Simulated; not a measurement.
# Co2As4, PBE: a self-consistent calculation at fixed positions

Program: an electronic-structure code (development build), plane waves with its own PAW datasets. The cell is a known structure type with other elements put in, then strained and with its atoms displaced. It was generated, and needn't be a real material.

## Input

Lengths are in Å, energies in eV and positions fractional. Keys for the starting density, mixing and convergence are left out.

```yaml
crystal:
  lattice:
    - [5.362518, -0.122255, 0.097672]
    - [-0.140762, 5.926958, -0.033672]
    - [0.0548, -0.016408, 2.993741]
  atoms:
    - { symbol: Co, position: [0.993952, 0.010922, 0.004207] }
    - { symbol: Co, position: [0.509184, 0.486347, 0.49864] }
    - { symbol: As, position: [0.151648, 0.380389, 0.000408] }
    - { symbol: As, position: [0.840907, 0.603944, 0.97832] }
    - { symbol: As, position: [0.67846, 0.127962, 0.525558] }
    - { symbol: As, position: [0.321067, 0.902929, 0.481568] }
kpoints:
  mp_grid: { grid: [4, 3, 6], shift: [0.5, 0.0, 0.0] }
magnetization:
  spin_polarized: false
scf:
  occupations: { method: fermi_dirac, width: 0.0177 }
  lower_state_search: "off"
hamiltonian:
  pseudopotentials: { kind: paw }
  xc: pbe
basis:
  ecutwfc: 420
```

## Result

- Free energy: -29677.1757 eV per cell, -4946.1960 eV per atom (its zero depends on the PAW datasets)
- Energy extrapolated to zero smearing: -29677.1733 eV per cell
- Valence electrons: 94
- k-points at the start of the run: 36
- Spin: not polarised

Electrons near each atom are the smooth valence density's integral over a sphere (radii in Å: Co 1.39, As 1.40). The spheres may overlap, only waves up to 11 Å⁻¹ are summed, and the values aren't ionic charges.

| Atom | Electrons |
|---|---|
| Co 1 | 17.08 |
| Co 2 | 16.87 |
| As 3 | 14.40 |
| As 4 | 14.36 |
| As 5 | 14.32 |
| As 6 | 14.17 |

Long-wave Fourier components of the smooth valence density, as its integral over the cell times exp(-iG·r), in electrons:

| h k l | d, Å | Re | Im |
|---|---|---|---|
| 0 1 0 | 5.922 | -0.12 | -5.36 |
| 1 0 0 | 5.356 | 3.29 | 1.80 |
| 1 -1 0 | 4.067 | 9.51 | -2.71 |
| 1 1 0 | 3.884 | 11.9 | -2.22 |
| 0 0 1 | 2.992 | 0.12 | 1.34 |
| 0 2 0 | 2.961 | 31.0 | 0.15 |
| 0 1 -1 | 2.681 | -5.21 | 1.82 |
| 2 0 0 | 2.678 | 5.11 | -0.86 |
| 0 1 1 | 2.660 | -3.42 | -0.28 |
| 1 0 1 | 2.653 | 38.4 | 0.25 |
| 1 -2 0 | 2.644 | -30.2 | 2.37 |
| 1 0 -1 | 2.573 | 44.1 | -0.28 |
| 1 2 0 | 2.542 | 30.4 | -3.30 |
| 2 -1 0 | 2.483 | 16.2 | 3.95 |

This state isn't known to be the ground state.
